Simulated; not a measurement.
# Zn2W2O8, r2SCAN: a self-consistent calculation at fixed positions

Program: an electronic-structure code (development build), plane waves with its own PAW datasets. The cell is strained, with displaced atoms. It was generated, and needn't be a real material.

## Input

Lengths are in Å, energies in eV and positions fractional. Keys for the starting density, mixing and convergence are left out.

```yaml
crystal:
  lattice:
    - [4.65932189, 0.13554398, -0.02606474]
    - [0.1652138, 5.63615834, -0.01009629]
    - [-0.08136096, -0.0102664, 4.9467436]
  atoms:
    - { symbol: Zn, position: [0.50494552, 0.67950017, 0.25585002] }
    - { symbol: Zn, position: [0.49602487, 0.30981487, 0.74594332] }
    - { symbol: W, position: [0.99226521, 0.1810618, 0.2381779] }
    - { symbol: W, position: [0.00628087, 0.81701993, 0.74341607] }
    - { symbol: O, position: [0.23885041, 0.35069207, 0.38063425] }
    - { symbol: O, position: [0.75846043, 0.36206313, 0.11170882] }
    - { symbol: O, position: [0.75023414, 0.64412208, 0.61007471] }
    - { symbol: O, position: [0.24513658, 0.64498024, 0.89122567] }
    - { symbol: O, position: [0.19272614, 0.89458458, 0.48543522] }
    - { symbol: O, position: [0.79899153, 0.88856208, 0.03126149] }
    - { symbol: O, position: [0.80042717, 0.11029539, 0.52033259] }
    - { symbol: O, position: [0.18780245, 0.10524474, 0.98097318] }
kpoints:
  mp_grid: { grid: [4, 3, 4], shift: [0.0, 0.0, 0.5] }
magnetization:
  spin_polarized: false
scf:
  occupations: { method: fermi_dirac }
  lower_state_search: "off"
hamiltonian:
  pseudopotentials: { kind: paw }
  xc: r2scan
basis:
  ecutwfc: 500
```

## Result

- Free energy: -31991.3201 eV per cell, -2665.9433 eV per atom (its zero depends on the PAW datasets)
- Energy extrapolated to zero smearing: -31991.3201 eV per cell
- Valence electrons: 100
- k-points at the start of the run: 24
- Spin: not polarised

Electrons near each atom are the smooth valence density's integral over a sphere (radii in Å: Zn 1.40, W 1.40, O 0.95). The spheres may overlap, only waves up to 11 Å⁻¹ are summed, and the values aren't ionic charges.

| Atom | Electrons |
|---|---|
| Zn 1 | 11.10 |
| Zn 2 | 11.03 |
| W 3 | 16.15 |
| W 4 | 15.73 |
| O 5 | 5.96 |
| O 6 | 6.15 |
| O 7 | 5.92 |
| O 8 | 6.08 |
| O 9 | 6.11 |
| O 10 | 5.94 |
| O 11 | 6.00 |
| O 12 | 6.12 |

Long-wave Fourier components of the smooth valence density, as its integral over the cell times exp(-iG·r), in electrons:

| h k l | d, Å | Re | Im |
|---|---|---|---|
| 0 1 0 | 5.629 | 4.50 | -0.14 |
| 0 0 1 | 4.946 | -0.23 | -0.53 |
| 1 0 0 | 4.652 | 8.42 | 0.47 |
| 0 1 -1 | 3.721 | 7.61 | -1.19 |
| 0 1 1 | 3.710 | -7.58 | -0.12 |
| 1 1 0 | 3.693 | 19.2 | -0.50 |
| 1 -1 0 | 3.488 | 18.6 | -0.11 |
| 1 0 -1 | 3.426 | -0.45 | 0.14 |
| 1 0 1 | 3.352 | 2.35 | -0.51 |
| 1 1 -1 | 2.987 | 27.8 | -0.84 |
| 1 1 1 | 2.932 | -27.3 | -0.51 |
| 1 -1 -1 | 2.870 | -27.8 | 1.92 |
| 1 -1 1 | 2.831 | 27.0 | -0.12 |
| 0 2 0 | 2.814 | -20.4 | -0.84 |

This state isn't known to be the ground state.
